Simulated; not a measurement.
# MnInNi2, r2SCAN: a self-consistent calculation at fixed positions

Program: an electronic-structure code (development build), plane waves with its own PAW datasets. The cell is strained, with displaced atoms. It was generated, and needn't be a real material.

## Input

Lengths are in Å, energies in eV and positions fractional. Keys for the starting density, mixing and convergence are left out.

```yaml
crystal:
  lattice:
    - [0.017749, 3.075159, 3.113493]
    - [3.057157, 0.035947, 3.095294]
    - [3.081103, 3.080907, 0.012001]
  atoms:
    - { symbol: Mn, position: [0.484853, 0.513381, 0.519815] }
    - { symbol: In, position: [0.02089, 0.0082, 0.991133] }
    - { symbol: Ni, position: [0.243891, 0.233893, 0.254371] }
    - { symbol: Ni, position: [0.762253, 0.749574, 0.756377] }
kpoints:
  mp_grid: { grid: [5, 5, 5], shift: [0.0, 0.0, 0.0] }
magnetization:
  spin_polarized: false
scf:
  occupations: { method: cold, width: 0.0772 }
  lower_state_search: "off"
hamiltonian:
  pseudopotentials: { kind: paw }
  xc: r2scan
basis:
  ecutwfc: 500
```

## Result

- Free energy: -21204.2325 eV per cell, -5301.0581 eV per atom (its zero depends on the PAW datasets)
- Energy extrapolated to zero smearing: -21204.2278 eV per cell
- Valence electrons: 64
- k-points at the start of the run: 63
- Spin: not polarised

Electrons near each atom are the smooth valence density's integral over a sphere (radii in Å: Mn 1.40, In 1.40, Ni 1.38). The spheres may overlap, only waves up to 11 Å⁻¹ are summed, and the values aren't ionic charges.

| Atom | Electrons |
|---|---|
| Mn 1 | 14.30 |
| In 2 | 11.68 |
| Ni 3 | 17.63 |
| Ni 4 | 17.62 |

Long-wave Fourier components of the smooth valence density, as its integral over the cell times exp(-iG·r), in electrons:

| h k l | d, Å | Re | Im |
|---|---|---|---|
| 1 1 1 | 3.574 | -6.08 | 0.20 |
| 0 0 1 | 3.555 | -2.50 | 1.90 |
| 1 0 0 | 3.546 | -1.09 | -2.26 |
| 0 1 0 | 3.518 | -1.30 | 0.59 |
| 1 1 0 | 3.098 | -9.30 | -2.21 |
| 0 1 1 | 3.060 | -9.55 | -2.68 |
| 1 0 1 | 3.060 | -9.28 | 0.57 |
| 2 1 1 | 2.188 | 35.5 | -1.96 |
| 1 0 -1 | 2.179 | 35.5 | 1.10 |
| 1 1 2 | 2.179 | 35.4 | -3.06 |
| 1 2 1 | 2.175 | 35.2 | -1.40 |
| 0 1 -1 | 2.166 | 35.5 | 1.68 |
| 1 -1 0 | 2.149 | 35.2 | -0.57 |
| 2 2 1 | 1.870 | 1.53 | -0.46 |

This state isn't known to be the ground state.
